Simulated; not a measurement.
# Ru4Hf4, a composed functional: a self-consistent calculation at fixed positions

Program: an electronic-structure code (development build), plane waves with its own PAW datasets. The cell is a crystal's, with a point defect. It was generated, and needn't be a real material.

## Input

Lengths are in Å, energies in eV and positions fractional. Keys for the starting density, mixing and convergence are left out.

```yaml
crystal:
  lattice:
    - [3.249553, 0.002887, -3.34437]
    - [-0.020123, 6.491572, -0.025897]
    - [3.222253, -0.02301, 3.31707]
  atoms:
    - { symbol: Ru, position: [0.027501, 0.245885, 0.495942] }
    - { symbol: Hf, position: [0.013435, 0.761587, 0.496085] }
    - { symbol: Ru, position: [0.491674, 0.248665, 0.993164] }
    - { symbol: Ru, position: [0.500692, 0.739384, 0.968917] }
    - { symbol: Hf, position: [0.001988, 0.005078, 0.019899] }
    - { symbol: Hf, position: [0.005056, 0.502623, 0.008678] }
    - { symbol: Ru, position: [0.487348, 0.996468, 0.497109] }
    - { symbol: Hf, position: [0.517571, 0.50974, 0.498457] }
kpoints:
  mp_grid: { grid: [4, 3, 4], shift: [0.0, 0.5, 0.5] }
magnetization:
  spin_polarized: false
scf:
  occupations: { method: methfessel_paxton, width: 0.2173 }
  lower_state_search: "off"
hamiltonian:
  pseudopotentials: { kind: paw }
  xc: { exchange: { pbe: 0.15, b88: 0.85 }, correlation: pbe }
basis:
  ecutwfc: 420
```

## Result

- Free energy: -86578.5347 eV per cell, -10822.3168 eV per atom (its zero depends on the PAW datasets)
- Energy extrapolated to zero smearing: -86578.5315 eV per cell
- Valence electrons: 168
- k-points at the start of the run: 24
- Spin: not polarised

Electrons near each atom are the smooth valence density's integral over a sphere (radii in Å: Ru 1.40, Hf 1.40). The spheres may overlap, only waves up to 11 Å⁻¹ are summed, and the values aren't ionic charges.

| Atom | Electrons |
|---|---|
| Ru 1 | 15.15 |
| Hf 2 | 24.39 |
| Ru 3 | 15.11 |
| Ru 4 | 15.21 |
| Hf 5 | 24.17 |
| Hf 6 | 24.19 |
| Ru 7 | 15.05 |
| Hf 8 | 24.18 |

Long-wave Fourier components of the smooth valence density, as its integral over the cell times exp(-iG·r), in electrons:

| h k l | d, Å | Re | Im |
|---|---|---|---|
| 0 1 0 | 6.491 | -8.01 | 10.6 |
| 1 0 0 | 4.661 | 17.4 | -4.27 |
| 0 0 1 | 4.622 | -0.46 | -2.12 |
| 1 1 0 | 3.788 | 9.54 | 3.70 |
| 1 -1 0 | 3.784 | 11.7 | -9.50 |
| 0 1 -1 | 3.783 | 7.31 | -8.69 |
| 0 1 1 | 3.748 | 4.10 | -11.9 |
| 1 0 -1 | 3.331 | 16.2 | 7.08 |
| 0 2 0 | 3.246 | 15.9 | -2.95 |
| 1 0 1 | 3.236 | 15.8 | -5.27 |
| 1 1 -1 | 2.973 | -10.4 | -2.25 |
| 1 -1 -1 | 2.954 | -6.77 | 10.8 |
| 1 -1 1 | 2.903 | -9.87 | 8.50 |
| 1 1 1 | 2.889 | -7.35 | -4.53 |

This state isn't known to be the ground state.
